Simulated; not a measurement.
# Ho2H6, PBE +U: a self-consistent calculation at fixed positions

Program: an electronic-structure code (development build), plane waves with its own PAW datasets. The cell is a known structure type with other elements put in, at an estimated volume. It was generated, and needn't be a real material.

## Input

Lengths are in Å, energies in eV and positions fractional. Keys for the starting density, mixing and convergence are left out.

```yaml
crystal:
  lattice:
    - [2.47039922, 4.27884856, 0.0]
    - [-2.47039922, 4.27884856, 0.0]
    - [0.0, -2.85256537, 4.36920766]
  atoms:
    - { symbol: Ho, position: [0.0, 0.0, 0.0], spin: 4.0 }
    - { symbol: Ho, position: [0.5, 0.5, 0.5], spin: 4.0 }
    - { symbol: H, position: [0.878, 0.622, 0.75] }
    - { symbol: H, position: [0.25, 0.878, 0.75] }
    - { symbol: H, position: [0.622, 0.25, 0.75] }
    - { symbol: H, position: [0.122, 0.378, 0.25] }
    - { symbol: H, position: [0.75, 0.122, 0.25] }
    - { symbol: H, position: [0.378, 0.75, 0.25] }
kpoints:
  mp_grid: { grid: [5, 5, 4], shift: [0.0, 0.0, 0.5] }
magnetization:
  spin_polarized: true
scf:
  occupations: { method: fermi_dirac }
hamiltonian:
  pseudopotentials: { kind: paw }
  xc: pbe
  hubbard:
    projectors: all-electron-ortho-atomic
    sites: [{ species: Ho, l: f, u_eff: 4.11 }]
basis:
  ecutwfc: 420
```

## Result

- Free energy: -22731.8518 eV per cell, -2841.4815 eV per atom (its zero depends on the PAW datasets)
- Energy extrapolated to zero smearing: -22731.8508 eV per cell
- Valence electrons: 48
- k-points at the start of the run: 30
- Spin: collinear
- Total spin moment of the cell: about 8.0 μB

Electrons near each atom are the smooth valence density's integral over a sphere (radii in Å: Ho 1.40, H 0.66). The spheres may overlap, only waves up to 11 Å⁻¹ are summed, and the values aren't ionic charges. The spin moments are the program's own, from other spheres that don't overlap.

| Atom | Electrons | Spin moment, μB |
|---|---|---|
| Ho 1 | 19.09 | 3.79 |
| Ho 2 | 19.09 | 3.79 |
| H 3 | 0.77 | 0.00 |
| H 4 | 0.77 | 0.00 |
| H 5 | 0.77 | 0.00 |
| H 6 | 0.77 | 0.00 |
| H 7 | 0.77 | 0.00 |
| H 8 | 0.77 | 0.00 |

Long-wave Fourier components of the smooth valence density, as the integral over the cell of the density times exp(-iG·r), in electrons:

| h k l | d, Å | Re | Im |
|---|---|---|---|
| 1 0 -1 | 3.583 | 30.6 | 0.00 |
| 0 1 -1 | 3.583 | 30.6 | 0.00 |
| 1 1 0 | 3.583 | 30.6 | 0.00 |
| 1 0 1 | 2.602 | 23.6 | 0.00 |
| 0 1 1 | 2.602 | 23.6 | 0.00 |
| 1 1 -2 | 2.602 | 23.6 | 0.00 |
| 1 -1 0 | 2.470 | 21.2 | 0.00 |
| 2 1 -1 | 2.470 | 21.2 | 0.00 |
| 1 2 -1 | 2.470 | 21.2 | 0.00 |
| 0 0 2 | 2.185 | 16.8 | 0.00 |
| 1 -1 1 | 2.151 | 3.04 | 0.00 |
| 1 -1 -1 | 2.151 | -3.04 | 0.00 |
| 2 1 0 | 2.151 | -3.04 | 0.00 |
| 2 1 -2 | 2.151 | 3.04 | 0.00 |

This state isn't known to be the ground state. An open f shell has many self-consistent states, and a run often ends in a higher one.
